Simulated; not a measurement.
# Bi2Zn2S8Li4, r2SCAN: a self-consistent calculation at fixed positions

Program: an electronic-structure code (development build), plane waves with its own PAW datasets. The cell is a known structure type with other elements put in, then strained and with its atoms displaced. It was generated, and needn't be a real material.

## Input

Lengths are in Å, energies in eV and positions fractional. Keys for the starting density, mixing and convergence are left out.

```yaml
crystal:
  lattice:
    - [6.503637, -0.025642, -0.02455]
    - [-0.026929, 6.785455, -0.012069]
    - [-0.131072, -0.014088, 8.217707]
  atoms:
    - { symbol: Bi, position: [0.799383, 0.344575, 0.029872] }
    - { symbol: Bi, position: [0.332186, 0.671652, 0.547408] }
    - { symbol: Zn, position: [0.341297, 0.180749, 0.761518] }
    - { symbol: Zn, position: [0.817723, 0.840459, 0.254063] }
    - { symbol: S, position: [0.151726, 0.32853, 0.029912] }
    - { symbol: S, position: [0.687443, 0.673435, 0.504006] }
    - { symbol: S, position: [0.67846, 0.157942, 0.772491] }
    - { symbol: S, position: [0.179379, 0.812554, 0.286679] }
    - { symbol: S, position: [0.699399, 0.658124, 0.025199] }
    - { symbol: S, position: [0.212081, 0.357622, 0.525578] }
    - { symbol: S, position: [0.699601, 0.161945, 0.254006] }
    - { symbol: S, position: [0.189682, 0.825419, 0.745889] }
    - { symbol: Li, position: [0.311375, 0.167171, 0.277473] }
    - { symbol: Li, position: [0.784914, 0.818168, 0.783947] }
    - { symbol: Li, position: [0.298494, 0.677805, 0.002521] }
    - { symbol: Li, position: [0.818349, 0.32965, 0.50965] }
kpoints:
  mp_grid: { grid: [3, 3, 3], shift: [0.5, 0.5, 0.0] }
magnetization:
  spin_polarized: false
scf:
  occupations: { method: fermi_dirac }
  lower_state_search: "off"
hamiltonian:
  pseudopotentials: { kind: paw }
  xc: r2scan
basis:
  ecutwfc: 500
```

## Result

- Free energy: -39548.7723 eV per cell, -2471.7983 eV per atom (its zero depends on the PAW datasets)
- Energy extrapolated to zero smearing: -39548.6603 eV per cell
- Valence electrons: 114
- k-points at the start of the run: 14
- Spin: not polarised

Electrons near each atom are the smooth valence density's integral over a sphere (radii in Å: Bi 1.40, Zn 1.40, S 1.32, Li 1.40). The spheres may overlap, only waves up to 11 Å⁻¹ are summed, and the values aren't ionic charges.

| Atom | Electrons |
|---|---|
| Bi 1 | 13.26 |
| Bi 2 | 13.31 |
| Zn 3 | 11.18 |
| Zn 4 | 11.28 |
| S 5 | 5.45 |
| S 6 | 5.44 |
| S 7 | 5.42 |
| S 8 | 5.35 |
| S 9 | 5.60 |
| S 10 | 5.52 |
| S 11 | 5.51 |
| S 12 | 5.60 |
| Li 13 | 2.65 |
| Li 14 | 2.77 |
| Li 15 | 2.61 |
| Li 16 | 2.63 |

Long-wave Fourier components of the smooth valence density, as its integral over the cell times exp(-iG·r), in electrons:

| h k l | d, Å | Re | Im |
|---|---|---|---|
| 0 0 1 | 8.217 | 0.16 | 0.66 |
| 0 1 0 | 6.785 | -3.69 | 1.05 |
| 1 0 0 | 6.502 | -3.00 | 2.41 |
| 0 1 -1 | 5.241 | -10.4 | -16.3 |
| 0 1 1 | 5.223 | 8.95 | -18.5 |
| 1 0 -1 | 5.149 | -11.3 | 29.9 |
| 1 0 1 | 5.051 | 27.4 | 6.53 |
| 1 -1 0 | 4.713 | -2.73 | 0.20 |
| 1 1 0 | 4.676 | 1.85 | 2.01 |
| 1 -1 -1 | 4.110 | -9.09 | -4.90 |
| 0 0 2 | 4.109 | -1.08 | -7.56 |
| 1 1 -1 | 4.093 | -7.65 | -5.12 |
| 1 -1 1 | 4.068 | 0.79 | -13.1 |
| 1 1 1 | 4.035 | -0.98 | -9.12 |

This state isn't known to be the ground state.
